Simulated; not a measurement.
# Fe6Ge6Zr, r2SCAN: a self-consistent calculation at fixed positions

Program: an electronic-structure code (development build), plane waves with its own PAW datasets. The cell is a known structure type with other elements put in, at an estimated volume. It was generated, and needn't be a real material.

## Input

Lengths are in Å, energies in eV and positions fractional. Keys for the starting density, mixing and convergence are left out.

```yaml
crystal:
  lattice:
    - [2.558384, 4.431249, 0.0]
    - [-2.558384, 4.431249, 0.0]
    - [0.0, 0.0, 8.064234]
  atoms:
    - { symbol: Fe, position: [0.5, 0.5, 0.252] }
    - { symbol: Fe, position: [0.5, 0.0, 0.252] }
    - { symbol: Fe, position: [0.0, 0.5, 0.252] }
    - { symbol: Fe, position: [0.0, 0.5, 0.748] }
    - { symbol: Fe, position: [0.5, 0.0, 0.748] }
    - { symbol: Fe, position: [0.5, 0.5, 0.748] }
    - { symbol: Ge, position: [0.3333, 0.3334, 0.5] }
    - { symbol: Ge, position: [0.6666, 0.6667, 0.5] }
    - { symbol: Zr, position: [0.0, 0.0, 0.5] }
    - { symbol: Ge, position: [0.0, 0.0, 0.163] }
    - { symbol: Ge, position: [0.0, 0.0, 0.837] }
    - { symbol: Ge, position: [0.3333, 0.3334, 0.0] }
    - { symbol: Ge, position: [0.6666, 0.6667, 0.0] }
kpoints:
  mp_grid: { grid: [4, 4, 3], shift: [0.0, 0.0, 0.5] }
magnetization:
  spin_polarized: false
scf:
  occupations: { method: methfessel_paxton, width: 0.0597 }
  lower_state_search: "off"
hamiltonian:
  pseudopotentials: { kind: paw }
  xc: r2scan
basis:
  ecutwfc: 500
```

## Result

- Free energy: -56925.5852 eV per cell, -4378.8912 eV per atom (its zero depends on the PAW datasets)
- Energy extrapolated to zero smearing: -56925.5850 eV per cell
- Valence electrons: 192
- k-points at the start of the run: 14
- Spin: not polarised

Electrons near each atom are the smooth valence density's integral over a sphere (radii in Å: Fe 1.40, Ge 1.40, Zr 1.40). The spheres may overlap, only waves up to 11 Å⁻¹ are summed, and the values aren't ionic charges.

| Atom | Electrons |
|---|---|
| Fe 1 | 16.05 |
| Fe 2 | 16.04 |
| Fe 3 | 16.04 |
| Fe 4 | 16.04 |
| Fe 5 | 16.04 |
| Fe 6 | 16.05 |
| Ge 7 | 13.34 |
| Ge 8 | 13.34 |
| Zr 9 | 9.96 |
| Ge 10 | 13.08 |
| Ge 11 | 13.08 |
| Ge 12 | 13.14 |
| Ge 13 | 13.14 |

Long-wave Fourier components of the smooth valence density, as its integral over the cell times exp(-iG·r), in electrons:

| h k l | d, Å | Re | Im |
|---|---|---|---|
| 0 0 1 | 8.064 | 1.83 | 0.00 |
| 0 1 0 | 4.431 | -18.9 | 0.01 |
| 1 0 0 | 4.431 | -18.9 | -0.01 |
| 1 1 0 | 4.431 | -18.8 | 0.00 |
| 0 0 2 | 4.032 | -37.0 | 0.00 |
| 0 1 1 | 3.884 | 4.20 | 0.00 |
| 0 1 -1 | 3.884 | 4.20 | 0.00 |
| 1 0 1 | 3.884 | 4.20 | 0.00 |
| 1 0 -1 | 3.884 | 4.20 | 0.00 |
| 1 1 1 | 3.884 | 4.20 | 0.00 |
| 1 1 -1 | 3.884 | 4.20 | 0.00 |
| 0 1 2 | 2.982 | 0.58 | 0.01 |
| 0 1 -2 | 2.982 | 0.58 | 0.01 |
| 1 0 2 | 2.982 | 0.58 | -0.01 |

This state isn't known to be the ground state.
